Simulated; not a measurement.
# O6EuTa2Nb, r2SCAN: a self-consistent calculation at fixed positions

Program: an electronic-structure code (development build), plane waves with its own PAW datasets. The cell is a crystal's, with a point defect. It was generated, and needn't be a real material.

## Input

Lengths are in Å, energies in eV and positions fractional. Keys for the starting density, mixing and convergence are left out.

```yaml
crystal:
  lattice:
    - [4.025651, -0.037727, 0.057986]
    - [-0.037727, 4.00641, 0.090836]
    - [0.116598, 0.182652, 8.17655]
  atoms:
    - { symbol: O, position: [0.002016, 0.508255, 0.22048] }
    - { symbol: O, position: [0.994147, 0.512422, 0.782634] }
    - { symbol: O, position: [0.488356, 0.499684, 0.495397] }
    - { symbol: O, position: [0.492862, 0.492372, 0.002841] }
    - { symbol: Eu, position: [7.4e-05, 0.992964, 0.998866], spin: 7.0 }
    - { symbol: O, position: [0.494551, 0.003561, 0.22322] }
    - { symbol: O, position: [0.499229, 0.006489, 0.7765] }
    - { symbol: Ta, position: [0.50495, 0.487875, 0.258566] }
    - { symbol: Ta, position: [0.493818, 0.503727, 0.743083] }
    - { symbol: Nb, position: [0.005005, 0.995938, 0.531962], spin: -1.0 }
kpoints:
  mp_grid: { grid: [5, 5, 3], shift: [0.0, 0.0, 0.5] }
magnetization:
  spin_polarized: true
scf:
  occupations: { method: methfessel_paxton, width: 0.0197 }
hamiltonian:
  pseudopotentials: { kind: paw }
  xc: r2scan
basis:
  ecutwfc: 500
```

## Result

- Free energy: -36652.0858 eV per cell, -3665.2086 eV per atom (its zero depends on the PAW datasets)
- Energy extrapolated to zero smearing: -36652.0858 eV per cell
- Valence electrons: 92
- k-points at the start of the run: 38
- Spin: collinear
- Total spin moment of the cell: about 2.4 μB

Electrons near each atom are the smooth valence density's integral over a sphere (radii in Å: O 0.95, Eu 1.40, Ta 1.40, Nb 1.40). The spheres may overlap, only waves up to 11 Å⁻¹ are summed, and the values aren't ionic charges. The spin moments are the program's own, from other spheres that don't overlap.

| Atom | Electrons | Spin moment, μB |
|---|---|---|
| O 1 | 5.78 | -0.05 |
| O 2 | 5.79 | -0.08 |
| O 3 | 5.78 | -0.02 |
| O 4 | 5.76 | -0.03 |
| Eu 5 | 14.76 | 6.66 |
| O 6 | 5.79 | -0.05 |
| O 7 | 5.80 | -0.07 |
| Ta 8 | 11.67 | -0.04 |
| Ta 9 | 11.64 | -0.13 |
| Nb 10 | 11.16 | -2.55 |

Long-wave Fourier components of the smooth valence density, as its integral over the cell times exp(-iG·r), in electrons:

| h k l | d, Å | Re | Im |
|---|---|---|---|
| 0 0 1 | 8.168 | 7.07 | 2.17 |
| 0 0 2 | 4.084 | -5.65 | -2.90 |
| 1 0 0 | 4.024 | -6.28 | -1.03 |
| 0 1 0 | 4.003 | -6.27 | 0.40 |
| 0 1 1 | 3.661 | 2.74 | 2.08 |
| 1 0 1 | 3.652 | 4.38 | 2.27 |
| 1 0 -1 | 3.568 | 3.95 | -1.49 |
| 0 1 -1 | 3.532 | 4.44 | -1.73 |
| 0 1 2 | 2.926 | 19.2 | -2.47 |
| 1 0 2 | 2.909 | 19.1 | -3.12 |
| 1 -1 0 | 2.866 | 19.3 | -1.90 |
| 1 0 -2 | 2.825 | 18.8 | 1.85 |
| 1 1 0 | 2.810 | 18.8 | 2.01 |
| 0 1 -2 | 2.796 | 17.8 | 3.14 |

This state isn't known to be the ground state.
